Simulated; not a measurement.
# AlMnNi2, r2SCANh: a self-consistent calculation at fixed positions

Program: an electronic-structure code (development build), plane waves with its own PAW datasets. The cell is a known structure type with other elements put in, at an estimated volume. It was generated, and needn't be a real material.

## Input

Lengths are in Å, energies in eV and positions fractional. Keys for the starting density, mixing and convergence are left out.

```yaml
crystal:
  lattice:
    - [0.0, 2.930828, 2.930828]
    - [2.930828, 0.0, 2.930828]
    - [2.930828, 2.930828, 0.0]
  atoms:
    - { symbol: Al, position: [0.0, 0.0, 0.0] }
    - { symbol: Mn, position: [0.5, 0.5, 0.5], spin: 4.5 }
    - { symbol: Ni, position: [0.25, 0.25, 0.25], spin: 2.0 }
    - { symbol: Ni, position: [0.75, 0.75, 0.75], spin: 2.0 }
kpoints:
  mp_grid: { grid: [3, 3, 3], shift: [0, 0, 0] }
magnetization:
  spin_polarized: true
scf:
  occupations: { method: fermi_dirac }
hamiltonian:
  pseudopotentials: { kind: paw }
  xc: r2scanh
basis:
  ecutwfc: 500
```

## Result

The hybrid ran on the mesh above. Its free energy and density were then corrected to a 5×5×5 mesh, by adding the change that an r2SCAN run showed between the two meshes.

- Free energy: -16134.0021 eV per cell, -4033.5005 eV per atom (its zero depends on the PAW datasets)
- Valence electrons: 54
- Spin: collinear
- Total spin moment of the cell: about 6.1 μB

Electrons near each atom are the smooth valence density's integral over a sphere (radii in Å: Al 1.40, Mn 1.40, Ni 1.38). The spheres may overlap, only waves up to 11 Å⁻¹ are summed, and the values aren't ionic charges. The spin moments are the program's own, from other spheres that don't overlap.

| Atom | Electrons | Spin moment, μB |
|---|---|---|
| Al 1 | 2.56 | -0.03 |
| Mn 2 | 14.60 | 3.96 |
| Ni 3 | 17.86 | 0.95 |
| Ni 4 | 17.86 | 0.95 |

Long-wave Fourier components of the smooth valence density, as its integral over the cell times exp(-iG·r), in electrons:

| h k l | d, Å | Re | Im |
|---|---|---|---|
| 0 1 0 | 3.384 | -10.3 | 0.00 |
| 1 0 0 | 3.384 | -10.3 | 0.00 |
| 0 0 1 | 3.384 | -10.3 | 0.00 |
| 1 1 1 | 3.384 | -10.3 | 0.00 |
| 0 1 1 | 2.931 | -16.2 | 0.00 |
| 1 0 1 | 2.931 | -16.2 | 0.00 |
| 1 1 0 | 2.931 | -16.3 | 0.00 |
| 0 1 -1 | 2.072 | 29.1 | 0.00 |
| 1 0 -1 | 2.072 | 29.1 | 0.00 |
| 1 1 2 | 2.072 | 29.1 | 0.00 |
| 1 2 1 | 2.072 | 29.1 | 0.00 |
| 1 -1 0 | 2.072 | 29.1 | 0.00 |
| 2 1 1 | 2.072 | 29.1 | 0.00 |
| 0 2 1 | 1.767 | -6.74 | 0.00 |

This state isn't known to be the ground state.
